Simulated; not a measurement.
# Ba2Mn2S2O2, RPBE with spin-orbit coupling: a self-consistent calculation at fixed positions

Program: an electronic-structure code (development build), plane waves with its own PAW datasets. The cell is a known structure type with other elements put in, then strained and with its atoms displaced. It was generated, and needn't be a real material.

## Input

Lengths are in Å, energies in eV and positions fractional. Keys for the starting density, mixing and convergence are left out.

```yaml
crystal:
  lattice:
    - [3.988088, 0.042504, 0.020935]
    - [1.925094, -6.236065, -0.0266]
    - [-0.032326, -0.035282, -5.919593]
  atoms:
    - { symbol: Ba, position: [0.386612, 0.202478, 0.755343] }
    - { symbol: Ba, position: [0.610899, 0.759298, 0.227476] }
    - { symbol: Mn, position: [0.085036, 0.790637, 0.730932] }
    - { symbol: Mn, position: [0.915351, 0.184516, 0.244868] }
    - { symbol: S, position: [0.655009, 0.630448, 0.745404] }
    - { symbol: S, position: [0.292988, 0.398597, 0.237449] }
    - { symbol: O, position: [0.042551, 0.982947, 0.038476] }
    - { symbol: O, position: [0.938369, 0.021572, 0.496241] }
kpoints:
  mp_grid: { grid: [5, 3, 3], shift: [0.5, 0.5, 0.5] }
magnetization:
  noncollinear: true
  spin_orbit: true
scf:
  occupations: { method: cold, width: 0.1143 }
hamiltonian:
  pseudopotentials: { kind: paw_fr }
  xc: rpbe
basis:
  ecutwfc: 420
```

## Result

- Free energy: -22689.5830 eV per cell, -2836.1979 eV per atom (its zero depends on the PAW datasets)
- Energy extrapolated to zero smearing: -22689.5823 eV per cell
- Valence electrons: 74
- k-points at the start of the run: 23
- Spin: spinor wavefunctions, with every site's spin moment under 0.01 μB

Electrons near each atom are the smooth valence density's integral over a sphere (radii in Å: Ba 1.40, Mn 1.40, S 1.32, O 0.95). The spheres may overlap, only waves up to 11 Å⁻¹ are summed, and the values aren't ionic charges.

| Atom | Electrons |
|---|---|
| Ba 1 | 7.42 |
| Ba 2 | 7.48 |
| Mn 3 | 14.75 |
| Mn 4 | 15.38 |
| S 5 | 5.54 |
| S 6 | 5.41 |
| O 7 | 5.69 |
| O 8 | 5.67 |

Long-wave Fourier components of the smooth valence density, as its integral over the cell times exp(-iG·r), in electrons:

| h k l | d, Å | Re | Im |
|---|---|---|---|
| 0 1 0 | 6.256 | 15.2 | 1.62 |
| 0 0 1 | 5.919 | 0.20 | -1.51 |
| 0 1 1 | 4.325 | -17.9 | -1.53 |
| 0 1 -1 | 4.275 | 17.0 | 1.17 |
| 1 0 0 | 3.823 | 19.1 | -0.06 |
| 1 1 0 | 3.776 | 17.9 | 0.72 |
| 1 0 -1 | 3.232 | -11.7 | -0.06 |
| 1 1 -1 | 3.192 | 12.0 | -0.49 |
| 1 0 1 | 3.192 | 9.08 | -4.23 |
| 1 1 1 | 3.174 | -14.4 | -5.52 |
| 0 2 0 | 3.128 | -13.7 | -4.61 |
| 0 0 2 | 2.959 | -23.6 | -6.28 |
| 1 -1 0 | 2.914 | 11.6 | 1.68 |
| 1 2 0 | 2.852 | 8.50 | -0.17 |

This state isn't known to be the ground state.
